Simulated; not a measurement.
# Ge4Ir2Co4, r2SCAN: a self-consistent calculation at fixed positions

Program: an electronic-structure code (development build), plane waves with its own PAW datasets. The cell is a known structure type with other elements put in, then strained and with its atoms displaced. It was generated, and needn't be a real material.

## Input

Lengths are in Å, energies in eV and positions fractional. Keys for the starting density, mixing and convergence are left out.

```yaml
crystal:
  lattice:
    - [4.849109, 0.105304, -0.076224]
    - [0.083981, 4.04807, 0.078162]
    - [-0.10377, 0.133426, 7.025488]
  atoms:
    - { symbol: Ge, position: [0.258591, 0.522006, 0.825778] }
    - { symbol: Ge, position: [0.811819, 0.482417, 0.207601] }
    - { symbol: Ir, position: [0.001603, 0.987141, 0.993992] }
    - { symbol: Ir, position: [0.477028, 0.996252, 0.997026] }
    - { symbol: Co, position: [0.237565, 0.497284, 0.135876] }
    - { symbol: Co, position: [0.745782, 0.529765, 0.846265] }
    - { symbol: Co, position: [0.958295, 0.501032, 0.491505] }
    - { symbol: Co, position: [0.480246, 0.529003, 0.506773] }
    - { symbol: Ge, position: [0.2478, 0.024731, 0.360543] }
    - { symbol: Ge, position: [0.755322, 0.015553, 0.619606] }
kpoints:
  mp_grid: { grid: [4, 5, 3], shift: [0.5, 0.5, 0.0] }
magnetization:
  spin_polarized: false
scf:
  occupations: { method: fermi_dirac }
  lower_state_search: "off"
hamiltonian:
  pseudopotentials: { kind: paw }
  xc: r2scan
basis:
  ecutwfc: 500
```

## Result

- Free energy: -61632.1600 eV per cell, -6163.2160 eV per atom (its zero depends on the PAW datasets)
- Energy extrapolated to zero smearing: -61631.9817 eV per cell
- Valence electrons: 158
- k-points at the start of the run: 30
- Spin: not polarised

Electrons near each atom are the smooth valence density's integral over a sphere (radii in Å: Ge 1.40, Ir 1.40, Co 1.39). The spheres may overlap, only waves up to 11 Å⁻¹ are summed, and the values aren't ionic charges.

| Atom | Electrons |
|---|---|
| Ge 1 | 13.53 |
| Ge 2 | 13.50 |
| Ir 3 | 16.53 |
| Ir 4 | 16.44 |
| Co 5 | 17.51 |
| Co 6 | 17.12 |
| Co 7 | 17.18 |
| Co 8 | 16.94 |
| Ge 9 | 13.05 |
| Ge 10 | 13.05 |

Long-wave Fourier components of the smooth valence density, as its integral over the cell times exp(-iG·r), in electrons:

| h k l | d, Å | Re | Im |
|---|---|---|---|
| 0 0 1 | 7.019 | 9.86 | -0.28 |
| 1 0 0 | 4.844 | 4.92 | -0.92 |
| 1 0 -1 | 4.047 | 20.0 | -1.77 |
| 0 1 0 | 4.043 | -31.7 | 3.92 |
| 1 0 1 | 3.929 | -16.8 | -15.1 |
| 0 1 1 | 3.564 | 6.23 | 2.18 |
| 0 0 2 | 3.510 | 26.9 | 3.90 |
| 0 1 -1 | 3.445 | 16.5 | 1.99 |
| 1 1 0 | 3.172 | -3.81 | -4.76 |
| 1 -1 0 | 3.040 | -2.67 | -0.12 |
| 1 1 1 | 2.902 | -13.4 | 11.8 |
| 1 0 -2 | 2.886 | -9.55 | -1.21 |
| 1 1 -1 | 2.880 | 9.18 | -1.48 |
| 1 -1 -1 | 2.841 | 9.83 | -6.08 |

This state isn't known to be the ground state.
